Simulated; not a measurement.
# RbO2Yb, a composed functional: a self-consistent calculation at fixed positions

Program: an electronic-structure code (development build), plane waves with its own PAW datasets. The cell is strained, with displaced atoms. It was generated, and needn't be a real material.

## Input

Lengths are in Å, energies in eV and positions fractional. Keys for the starting density, mixing and convergence are left out.

```yaml
crystal:
  lattice:
    - [1.716091, 2.969636, -0.000423]
    - [-1.712373, 2.96749, -0.00045]
    - [-0.001188, -1.979989, 6.445313]
  atoms:
    - { symbol: Rb, position: [0.010705, 0.006192, 0.013769], spin: 0.0 }
    - { symbol: O, position: [0.23408, 0.224316, 0.685705], spin: 0.0 }
    - { symbol: O, position: [0.786778, 0.785359, 0.349302], spin: 0.0 }
    - { symbol: Yb, position: [0.503961, 0.517534, 0.511381], spin: 1.0 }
kpoints:
  mp_grid: { grid: [6, 6, 3], shift: [0, 0, 0] }
magnetization:
  spin_polarized: true
scf:
  occupations: { method: fermi_dirac }
hamiltonian:
  pseudopotentials: { kind: paw }
  xc:
    exchange: pbe
    correlation: pbe
    exx: { coeff: 0.15, omega: 0.307 }
basis:
  ecutwfc: 420
```

## Result

- Free energy: -18202.3602 eV per cell, -4550.5901 eV per atom (its zero depends on the PAW datasets)
- Energy extrapolated to zero smearing: -18202.3602 eV per cell
- Valence electrons: 45
- k-points at the start of the run: 56
- Spin: collinear
- Total spin moment of the cell: about 1.0 μB

Electrons near each atom are the smooth valence density's integral over a sphere (radii in Å: Rb 1.40, O 0.95, Yb 1.40). The spheres may overlap, only waves up to 11 Å⁻¹ are summed, and the values aren't ionic charges. The spin moments are the program's own, from other spheres that don't overlap.

| Atom | Electrons | Spin moment, μB |
|---|---|---|
| Rb 1 | 7.52 | 0.00 |
| O 2 | 5.71 | 0.03 |
| O 3 | 5.73 | 0.02 |
| Yb 4 | 22.15 | 0.95 |

Long-wave Fourier components of the smooth valence density, as the integral over the cell of the density times exp(-iG·r), in electrons:

| h k l | d, Å | Re | Im |
|---|---|---|---|
| 0 0 1 | 6.445 | -19.9 | 1.55 |
| 0 0 2 | 3.223 | 16.3 | -2.10 |
| 1 0 0 | 2.936 | -10.5 | 0.03 |
| 1 1 -1 | 2.934 | -10.5 | 0.96 |
| 0 1 0 | 2.933 | -10.2 | 1.55 |
| 1 0 -1 | 2.840 | 11.3 | 0.44 |
| 1 1 0 | 2.838 | 11.2 | -1.73 |
| 0 1 -1 | 2.837 | 11.2 | -1.09 |
| 1 0 1 | 2.531 | 23.9 | -3.00 |
| 1 1 -2 | 2.530 | 24.1 | 1.13 |
| 0 1 1 | 2.529 | 23.6 | -3.89 |
| 1 0 -2 | 2.356 | -5.33 | -0.46 |
| 1 1 1 | 2.354 | -5.18 | 1.13 |
| 0 1 -2 | 2.354 | -5.59 | 0.96 |

This state isn't known to be the ground state.
